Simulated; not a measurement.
# Zn5Ni5Hg2F4, PBE: a self-consistent calculation at fixed positions

Program: an electronic-structure code (development build), plane waves with its own PAW datasets. The cell is a stack of two films. It was generated, and needn't be a real material.

## Input

Lengths are in Å, energies in eV and positions fractional. Keys for the starting density, mixing and convergence are left out.

```yaml
crystal:
  lattice:
    - [3.948954, -0.011027, -0.003304]
    - [1.984027, -3.394262, -0.012083]
    - [-0.019201, 0.069988, 23.00287]
  atoms:
    - { symbol: Zn, position: [0.686669, 0.805383, 0.095119] }
    - { symbol: Zn, position: [0.011196, 0.202155, 0.220812] }
    - { symbol: Zn, position: [0.324797, 0.498692, 0.359717] }
    - { symbol: Zn, position: [0.655399, 0.866363, 0.496793] }
    - { symbol: Zn, position: [0.972605, 0.222714, 0.621741] }
    - { symbol: Ni, position: [0.354144, 0.522955, 0.053956] }
    - { symbol: Ni, position: [0.625203, 0.882575, 0.191796] }
    - { symbol: Ni, position: [0.997976, 0.208597, 0.320861] }
    - { symbol: Ni, position: [0.330814, 0.451947, 0.453968] }
    - { symbol: Ni, position: [0.659089, 0.847048, 0.602323] }
    - { symbol: Hg, position: [0.72751, 0.439895, 0.757413] }
    - { symbol: Hg, position: [0.028685, 0.817325, 0.903189] }
    - { symbol: F, position: [0.013941, 0.839466, 0.797253] }
    - { symbol: F, position: [0.362937, 0.125299, 0.948387] }
    - { symbol: F, position: [0.387513, 0.132926, 0.72605] }
    - { symbol: F, position: [0.713041, 0.457085, 0.867085] }
kpoints:
  mp_grid: { grid: [5, 5, 1], shift: [0.0, 0.0, 0.5] }
magnetization:
  spin_polarized: false
scf:
  occupations: { method: fermi_dirac }
  lower_state_search: "off"
hamiltonian:
  pseudopotentials: { kind: paw }
  xc: pbe
basis:
  ecutwfc: 420
```

## Result

- Free energy: -76641.4396 eV per cell, -4790.0900 eV per atom (its zero depends on the PAW datasets)
- Energy extrapolated to zero smearing: -76641.2707 eV per cell
- Valence electrons: 218
- k-points at the start of the run: 13
- Spin: not polarised

Electrons near each atom are the smooth valence density's integral over a sphere (radii in Å: Zn 1.40, Ni 1.38, Hg 1.40, F 0.96). The spheres may overlap, only waves up to 11 Å⁻¹ are summed, and the values aren't ionic charges.

| Atom | Electrons |
|---|---|
| Zn 1 | 11.29 |
| Zn 2 | 11.37 |
| Zn 3 | 11.36 |
| Zn 4 | 11.20 |
| Zn 5 | 11.27 |
| Ni 6 | 17.12 |
| Ni 7 | 17.51 |
| Ni 8 | 17.34 |
| Ni 9 | 17.44 |
| Ni 10 | 17.48 |
| Hg 11 | 18.32 |
| Hg 12 | 18.25 |
| F 13 | 6.64 |
| F 14 | 6.59 |
| F 15 | 6.62 |
| F 16 | 6.63 |

Long-wave Fourier components of the smooth valence density, as its integral over the cell times exp(-iG·r), in electrons:

| h k l | d, Å | Re | Im |
|---|---|---|---|
| 0 0 1 | 23.003 | -2.49 | -0.71 |
| 0 0 2 | 11.501 | -7.49 | 1.61 |
| 0 0 3 | 7.668 | -8.07 | 0.09 |
| 0 0 4 | 5.751 | -8.17 | -3.09 |
| 0 0 5 | 4.601 | -0.40 | -0.89 |
| 0 0 6 | 3.834 | -27.9 | 2.12 |
| 1 1 0 | 3.420 | -11.2 | 2.32 |
| 1 0 0 | 3.404 | -6.32 | 15.1 |
| 0 1 0 | 3.389 | -2.74 | 5.37 |
| 1 1 -1 | 3.385 | 11.1 | -2.80 |
| 1 1 1 | 3.381 | 16.2 | 13.9 |
| 1 0 1 | 3.368 | -15.0 | 1.09 |
| 1 0 -1 | 3.366 | 22.2 | -6.87 |
| 0 1 -1 | 3.355 | 10.1 | 19.9 |

This state isn't known to be the ground state.
